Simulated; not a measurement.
# Li4In4S8, PBE: a self-consistent calculation at fixed positions

Program: an electronic-structure code (development build), plane waves with its own PAW datasets. The cell is a slab in vacuum. It was generated, and needn't be a real material.

## Input

Lengths are in Å, energies in eV and positions fractional. Keys for the starting density, mixing and convergence are left out.

```yaml
crystal:
  lattice:
    - [7.191965, 0.0, 0.0]
    - [-0.054864, -6.404555, 0.0]
    - [0.0, 0.0, 22.14827466]
  atoms:
    - { symbol: Li, position: [0.047066, 0.556409, 0.54635616] }
    - { symbol: Li, position: [0.566574, 0.56272, 0.44308801] }
    - { symbol: Li, position: [0.873712, 0.073752, 0.6387789] }
    - { symbol: Li, position: [0.444793, 0.100111, 0.36246038] }
    - { symbol: In, position: [0.411848, 0.059962, 0.54255208] }
    - { symbol: In, position: [0.911928, 0.037813, 0.44034189] }
    - { symbol: In, position: [0.55785, 0.543568, 0.65126669] }
    - { symbol: In, position: [0.083707, 0.568001, 0.35074273] }
    - { symbol: S, position: [0.568944, 0.156707, 0.43734317] }
    - { symbol: S, position: [0.061436, 0.184059, 0.53348637] }
    - { symbol: S, position: [0.394157, 0.642801, 0.35805867] }
    - { symbol: S, position: [0.899055, 0.651535, 0.63441063] }
    - { symbol: S, position: [0.369124, 0.661686, 0.53546058] }
    - { symbol: S, position: [0.908034, 0.658768, 0.45219861] }
    - { symbol: S, position: [0.572149, 0.166567, 0.64108845] }
    - { symbol: S, position: [0.066197, 0.160567, 0.34873331] }
kpoints:
  mp_grid: { grid: [3, 3, 1], shift: [0.5, 0.5, 0.0] }
magnetization:
  spin_polarized: false
scf:
  occupations: { method: fermi_dirac }
hamiltonian:
  pseudopotentials: { kind: paw }
  xc: pbe
basis:
  ecutwfc: 420
efield:
  axis: 3
  dipole_correction: true
```

## Result

- Free energy: -30435.3758 eV per cell, -1902.2110 eV per atom (its zero depends on the PAW datasets)
- Energy extrapolated to zero smearing: -30435.3361 eV per cell
- Valence electrons: 112
- k-points at the start of the run: 5
- Spin: not polarised

Electrons near each atom are the smooth valence density's integral over a sphere (radii in Å: Li 1.40, In 1.40, S 1.32). The spheres may overlap, only waves up to 11 Å⁻¹ are summed, and the values aren't ionic charges.

| Atom | Electrons |
|---|---|
| Li 1 | 2.97 |
| Li 2 | 2.74 |
| Li 3 | 2.58 |
| Li 4 | 3.05 |
| In 5 | 11.30 |
| In 6 | 11.50 |
| In 7 | 11.29 |
| In 8 | 11.41 |
| S 9 | 5.37 |
| S 10 | 5.27 |
| S 11 | 5.30 |
| S 12 | 5.16 |
| S 13 | 5.17 |
| S 14 | 5.29 |
| S 15 | 5.31 |
| S 16 | 5.24 |

Long-wave Fourier components of the smooth valence density, as its integral over the cell times exp(-iG·r), in electrons:

| h k l | d, Å | Re | Im |
|---|---|---|---|
| 0 0 1 | 22.148 | -86.3 | -3.29 |
| 0 0 2 | 11.074 | 29.8 | 4.69 |
| 0 0 3 | 7.383 | 15.6 | -3.93 |
| 1 0 0 | 7.192 | -0.12 | -1.17 |
| 1 0 1 | 6.840 | -11.2 | -17.0 |
| 1 0 -1 | 6.840 | 10.8 | 19.1 |
| 0 1 0 | 6.405 | -1.59 | -0.62 |
| 0 1 1 | 6.152 | -3.93 | 0.09 |
| 0 1 -1 | 6.152 | -5.27 | 3.82 |
| 1 0 2 | 6.032 | 9.16 | 21.3 |
| 1 0 -2 | 6.032 | -7.52 | -23.6 |
| 0 1 2 | 5.544 | 15.9 | -1.90 |
| 0 1 -2 | 5.544 | 17.8 | -7.30 |
| 0 0 4 | 5.537 | -24.0 | 2.07 |

This state isn't known to be the ground state.
